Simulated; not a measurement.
# S8Ba4Cd4, r2SCAN: a self-consistent calculation at fixed positions

Program: an electronic-structure code (development build), plane waves with its own PAW datasets. The cell is strained, with displaced atoms. It was generated, and needn't be a real material.

## Input

Lengths are in Å, energies in eV and positions fractional. Keys for the starting density, mixing and convergence are left out.

```yaml
crystal:
  lattice:
    - [7.188877, 0.129169, 0.082741]
    - [0.073954, 4.141159, 0.098244]
    - [0.158236, 0.328161, 13.821897]
  atoms:
    - { symbol: S, position: [0.412377, 0.331491, 0.255899] }
    - { symbol: S, position: [0.054539, 0.707833, 0.738253] }
    - { symbol: S, position: [0.936979, 0.18736, 0.239862] }
    - { symbol: S, position: [0.602179, 0.802623, 0.752635] }
    - { symbol: Ba, position: [0.139479, 0.664138, 0.382237] }
    - { symbol: Ba, position: [0.356804, 0.27357, 0.88931] }
    - { symbol: Ba, position: [0.654496, 0.788733, 0.169955] }
    - { symbol: Ba, position: [0.889011, 0.252863, 0.633189] }
    - { symbol: S, position: [0.278257, 0.725953, 0.033444] }
    - { symbol: S, position: [0.265082, 0.258159, 0.510869] }
    - { symbol: S, position: [0.736294, 0.749873, 0.464388] }
    - { symbol: S, position: [0.734965, 0.288892, 0.984904] }
    - { symbol: Cd, position: [0.133122, 0.254866, 0.110928] }
    - { symbol: Cd, position: [0.382465, 0.718948, 0.618069] }
    - { symbol: Cd, position: [0.60841, 0.256666, 0.396404] }
    - { symbol: Cd, position: [0.867665, 0.828246, 0.883182] }
kpoints:
  mp_grid: { grid: [3, 4, 2], shift: [0.0, 0.0, 0.0] }
magnetization:
  spin_polarized: false
scf:
  occupations: { method: fermi_dirac, width: 0.0169 }
  lower_state_search: "off"
hamiltonian:
  pseudopotentials: { kind: paw }
  xc: r2scan
basis:
  ecutwfc: 500
```

## Result

- Free energy: -64199.3625 eV per cell, -4012.4602 eV per atom (its zero depends on the PAW datasets)
- Energy extrapolated to zero smearing: -64199.3625 eV per cell
- Valence electrons: 168
- k-points at the start of the run: 14
- Spin: not polarised

Electrons near each atom are the smooth valence density's integral over a sphere (radii in Å: S 1.32, Ba 1.40, Cd 1.40). The spheres may overlap, only waves up to 11 Å⁻¹ are summed, and the values aren't ionic charges.

| Atom | Electrons |
|---|---|
| S 1 | 5.47 |
| S 2 | 5.46 |
| S 3 | 5.51 |
| S 4 | 5.36 |
| Ba 5 | 7.48 |
| Ba 6 | 7.39 |
| Ba 7 | 7.42 |
| Ba 8 | 7.43 |
| S 9 | 5.43 |
| S 10 | 5.46 |
| S 11 | 5.42 |
| S 12 | 5.29 |
| Cd 13 | 18.87 |
| Cd 14 | 18.61 |
| Cd 15 | 18.83 |
| Cd 16 | 18.67 |

Long-wave Fourier components of the smooth valence density, as the integral over the cell of the density times exp(-iG·r), in electrons:

| h k l | d, Å | Re | Im |
|---|---|---|---|
| 0 0 1 | 13.808 | -2.07 | -1.26 |
| 1 0 0 | 7.184 | -2.72 | -0.72 |
| 0 0 2 | 6.904 | 7.36 | 0.20 |
| 1 0 1 | 6.431 | 22.8 | 1.90 |
| 1 0 -1 | 6.317 | 28.5 | -2.37 |
| 1 0 2 | 5.033 | -36.4 | -7.56 |
| 1 0 -2 | 4.925 | 30.0 | -1.10 |
| 0 0 3 | 4.603 | -1.67 | -2.03 |
| 0 1 0 | 4.136 | -1.10 | -2.44 |
| 0 1 1 | 4.014 | -28.0 | 2.23 |
| 1 0 3 | 3.914 | -15.9 | -6.83 |
| 0 1 -1 | 3.912 | 45.3 | -6.56 |
| 1 0 -3 | 3.838 | -11.3 | -3.79 |
| 1 1 0 | 3.640 | 2.29 | 11.5 |

This state isn't known to be the ground state.
